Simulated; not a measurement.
# Mn4Pr2, PBE +U: a self-consistent calculation at fixed positions

Program: an electronic-structure code (development build), plane waves with its own PAW datasets. The cell is a known structure type with other elements put in, at an estimated volume. It was generated, and needn't be a real material.

## Input

Lengths are in Å, energies in eV and positions fractional. Keys for the starting density, mixing and convergence are left out.

```yaml
crystal:
  lattice:
    - [5.35424461, 0.0, 0.0]
    - [-2.6771223, 4.63691248, 0.0]
    - [0.0, -3.09127165, 4.38998591]
  atoms:
    - { symbol: Mn, position: [0.5, 0.0, 0.0], spin: 4.5 }
    - { symbol: Mn, position: [0.0, 0.5, 0.0], spin: 4.5 }
    - { symbol: Mn, position: [0.5, 0.5, 0.0], spin: 4.5 }
    - { symbol: Mn, position: [0.5, 0.0, 0.5], spin: 4.5 }
    - { symbol: Pr, position: [0.125, 0.25, 0.375], spin: 2.0 }
    - { symbol: Pr, position: [0.875, 0.75, 0.625], spin: 2.0 }
kpoints:
  mp_grid: { grid: [4, 5, 4], shift: [0.0, 0.5, 0.5] }
magnetization:
  spin_polarized: true
scf:
  occupations: { method: fermi_dirac }
hamiltonian:
  pseudopotentials: { kind: paw }
  xc: pbe
  hubbard:
    projectors: all-electron-ortho-atomic
    sites: [{ species: Pr, l: f, u_eff: 4.59 }]
basis:
  ecutwfc: 420
```

## Result

- Free energy: -29461.9714 eV per cell, -4910.3286 eV per atom (its zero depends on the PAW datasets)
- Energy extrapolated to zero smearing: -29461.8408 eV per cell
- Valence electrons: 86
- k-points at the start of the run: 40
- Spin: collinear
- Total spin moment of the cell: about 4.2 μB

Electrons near each atom are the smooth valence density's integral over a sphere (radii in Å: Mn 1.40, Pr 1.40). The spheres may overlap, only waves up to 11 Å⁻¹ are summed, and the values aren't ionic charges. The spin moments are the program's own, from other spheres that don't overlap.

| Atom | Electrons | Spin moment, μB |
|---|---|---|
| Mn 1 | 14.45 | 2.67 |
| Mn 2 | 14.45 | 2.68 |
| Mn 3 | 14.45 | -2.75 |
| Mn 4 | 14.45 | -2.74 |
| Pr 5 | 10.61 | 2.04 |
| Pr 6 | 10.61 | 2.04 |

Long-wave Fourier components of the smooth valence density, as its integral over the cell times exp(-iG·r), in electrons:

| h k l | d, Å | Re | Im |
|---|---|---|---|
| 0 0 1 | 4.390 | 13.0 | 0.00 |
| 1 0 0 | 4.374 | -13.0 | 0.00 |
| 0 1 -1 | 4.374 | -13.0 | 0.00 |
| 1 -1 0 | 4.374 | -13.0 | 0.00 |
| 0 1 -2 | 2.685 | -9.33 | 0.00 |
| 1 0 1 | 2.685 | -9.34 | 0.00 |
| 1 -1 -1 | 2.685 | -9.43 | 0.00 |
| 1 1 -1 | 2.677 | 9.37 | 0.00 |
| 2 -1 0 | 2.677 | 9.31 | 0.00 |
| 1 -2 1 | 2.677 | 9.31 | 0.00 |
| 1 -1 2 | 2.290 | -21.8 | 0.00 |
| 0 1 1 | 2.290 | -21.8 | 0.00 |
| 1 0 -2 | 2.290 | -21.8 | 0.00 |
| 2 -1 1 | 2.286 | -21.8 | 0.00 |

This state isn't known to be the ground state. An open f shell has many self-consistent states, and a run often ends in a higher one.
